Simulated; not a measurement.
# C2, LDA: a self-consistent calculation at fixed positions

Program: an electronic-structure code (development build), plane waves with its own PAW datasets. The cell is strained, with displaced atoms. It was generated, and needn't be a real material.

## Input

Lengths are in Å, energies in eV and positions fractional. Keys for the starting density, mixing and convergence are left out.

```yaml
crystal:
  lattice:
    - [0.075605, 1.757901, 1.716806]
    - [1.831777, 0.052923, 1.739489]
    - [1.877122, 1.825929, 0.007577]
  atoms:
    - { symbol: C, position: [0.967301, 0.997833, 0.043766] }
    - { symbol: C, position: [0.313437, 0.249133, 0.177742] }
kpoints:
  mp_grid: { grid: [9, 9, 8], shift: [0.0, 0.0, 0.0] }
magnetization:
  spin_polarized: false
scf:
  occupations: { method: gaussian, width: 0.0853 }
  lower_state_search: "off"
hamiltonian:
  pseudopotentials: { kind: paw }
  xc: lda
basis:
  ecutwfc: 420
```

## Result

- Free energy: -484.6187 eV per cell, -242.3094 eV per atom (its zero depends on the PAW datasets)
- Energy extrapolated to zero smearing: -484.6187 eV per cell
- Valence electrons: 8
- k-points at the start of the run: 325
- Spin: not polarised

Electrons near each atom are the smooth valence density's integral over a sphere (radii in Å: C 1.06). The spheres may overlap, only waves up to 11 Å⁻¹ are summed, and the values aren't ionic charges.

| Atom | Electrons |
|---|---|
| C 1 | 4.88 |
| C 2 | 4.88 |

Long-wave Fourier components of the smooth valence density, as its integral over the cell times exp(-iG·r), in electrons:

| h k l | d, Å | Re | Im |
|---|---|---|---|
| 1 1 1 | 2.091 | 1.36 | 1.36 |
| 0 0 1 | 2.079 | 1.96 | -1.64 |
| 0 1 0 | 2.013 | 1.34 | -1.31 |
| 1 0 0 | 1.978 | 0.74 | -0.90 |
| 0 1 1 | 1.813 | 0.07 | -0.75 |
| 1 0 1 | 1.762 | 0.00 | -0.09 |
| 1 1 0 | 1.724 | 0.05 | 0.58 |
| 1 1 2 | 1.309 | 0.56 | 0.05 |
| 1 2 1 | 1.261 | 0.42 | 0.01 |
| 1 0 -1 | 1.239 | 0.27 | -0.05 |
| 0 1 -1 | 1.238 | 0.42 | -0.03 |
| 2 1 1 | 1.227 | 0.21 | -0.02 |
| 1 -1 0 | 1.223 | 0.20 | -0.02 |
| 1 2 2 | 1.111 | 0.12 | -0.10 |

This state isn't known to be the ground state.
